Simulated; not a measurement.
# TbSe2RbS, PBE: a self-consistent calculation at fixed positions

Program: an electronic-structure code (development build), plane waves with its own PAW datasets. The cell is a crystal's, with a point defect. It was generated, and needn't be a real material.

## Input

Lengths are in Å, energies in eV and positions fractional. Keys for the starting density, mixing and convergence are left out.

```yaml
crystal:
  lattice:
    - [2.179785, 3.769094, -0.00156]
    - [-2.198225, 3.77974, 0.009875]
    - [-2.213448, 1.27243, 8.072543]
  atoms:
    - { symbol: Tb, position: [0.558246, 0.979742, 0.500191] }
    - { symbol: Se, position: [0.237778, 0.489797, 0.698295] }
    - { symbol: Se, position: [0.753385, 0.454249, 0.27939] }
    - { symbol: Rb, position: [0.007786, 0.00935, 0.9944] }
    - { symbol: S, position: [0.085658, 0.859573, 0.363745] }
kpoints:
  mp_grid: { grid: [5, 5, 3], shift: [0.5, 0.0, 0.5] }
magnetization:
  spin_polarized: false
scf:
  occupations: { method: fermi_dirac }
  lower_state_search: "off"
hamiltonian:
  pseudopotentials: { kind: paw }
  xc: pbe
basis:
  ecutwfc: 420
```

## Result

- Free energy: -25050.6851 eV per cell, -5010.1370 eV per atom (its zero depends on the PAW datasets)
- Energy extrapolated to zero smearing: -25050.3154 eV per cell
- Valence electrons: 66
- k-points at the start of the run: 38
- Spin: not polarised

Electrons near each atom are the smooth valence density's integral over a sphere (radii in Å: Tb 1.40, Se 1.40, Rb 1.40, S 1.32). The spheres may overlap, only waves up to 11 Å⁻¹ are summed, and the values aren't ionic charges.

| Atom | Electrons |
|---|---|
| Tb 1 | 17.02 |
| Se 2 | 15.07 |
| Se 3 | 15.24 |
| Rb 4 | 7.50 |
| S 5 | 5.66 |

Long-wave Fourier components of the smooth valence density, as its integral over the cell times exp(-iG·r), in electrons:

| h k l | d, Å | Re | Im |
|---|---|---|---|
| 0 0 1 | 8.065 | -20.7 | -4.18 |
| 0 0 2 | 4.033 | -3.08 | 1.00 |
| 0 1 1 | 3.753 | -4.02 | -4.57 |
| 1 0 0 | 3.732 | -2.98 | 2.72 |
| 1 1 0 | 3.728 | -2.94 | 4.22 |
| 0 1 0 | 3.615 | -3.40 | -0.17 |
| 1 0 -1 | 3.611 | -6.94 | -0.81 |
| 1 1 1 | 3.605 | -6.21 | -13.2 |
| 0 1 2 | 3.223 | 34.3 | 9.81 |
| 1 0 1 | 3.200 | 34.8 | -3.27 |
| 1 1 -1 | 3.199 | 35.2 | 0.80 |
| 1 0 -2 | 2.983 | 1.22 | 0.69 |
| 1 1 2 | 2.979 | 0.43 | 7.95 |
| 0 1 -1 | 2.978 | -2.40 | -1.14 |

This state isn't known to be the ground state.
